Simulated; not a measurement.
# Li2Te, r2SCAN: a self-consistent calculation at fixed positions

Program: an electronic-structure code (development build), plane waves with its own PAW datasets. The cell is disordered. It was generated, and needn't be a real material.

## Input

Lengths are in Å, energies in eV and positions fractional. Keys for the starting density, mixing and convergence are left out.

```yaml
crystal:
  lattice:
    - [3.485602, -0.197999, -0.202289]
    - [0.019219, 4.778758, -1.273212]
    - [-0.141002, -0.713155, 4.546759]
  atoms:
    - { symbol: Li, position: [0.421771, 0.541749, 0.880666] }
    - { symbol: Li, position: [0.013512, 0.292451, 0.248035] }
    - { symbol: Te, position: [0.73983, 0.923766, 0.571662] }
kpoints:
  mp_grid: { grid: [5, 4, 4], shift: [0.0, 0.5, 0.5] }
magnetization:
  spin_polarized: false
scf:
  occupations: { method: fermi_dirac }
  lower_state_search: "off"
hamiltonian:
  pseudopotentials: { kind: paw }
  xc: r2scan
basis:
  ecutwfc: 500
```

## Result

- Free energy: -7406.9927 eV per cell, -2468.9976 eV per atom (its zero depends on the PAW datasets)
- Energy extrapolated to zero smearing: -7406.9687 eV per cell
- Valence electrons: 22
- k-points at the start of the run: 40
- Spin: not polarised

Electrons near each atom are the smooth valence density's integral over a sphere (radii in Å: Li 1.40, Te 1.40). The spheres may overlap, only waves up to 11 Å⁻¹ are summed, and the values aren't ionic charges.

| Atom | Electrons |
|---|---|
| Li 1 | 2.40 |
| Li 2 | 2.43 |
| Te 3 | 14.09 |

Long-wave Fourier components of the smooth valence density, as the integral over the cell of the density times exp(-iG·r), in electrons:

| h k l | d, Å | Re | Im |
|---|---|---|---|
| 0 1 0 | 4.511 | 8.35 | 4.18 |
| 0 0 1 | 4.190 | -9.14 | 4.51 |
| 0 1 -1 | 3.988 | -6.09 | -8.17 |
| 1 0 0 | 3.477 | -0.46 | 9.62 |
| 1 -1 0 | 2.858 | 4.57 | 11.1 |
| 1 0 -1 | 2.821 | 2.82 | -5.50 |
| 1 1 -1 | 2.662 | 10.0 | -5.99 |
| 1 1 0 | 2.660 | -3.21 | 5.89 |
| 0 1 1 | 2.588 | -11.2 | -0.60 |
| 1 -1 1 | 2.580 | -4.36 | -3.21 |
| 1 0 1 | 2.550 | -3.65 | -10.6 |
| 0 2 -1 | 2.446 | -1.58 | -10.3 |
| 0 1 -2 | 2.291 | 2.08 | 9.91 |
| 0 2 0 | 2.256 | 3.95 | 5.62 |

This state isn't known to be the ground state.
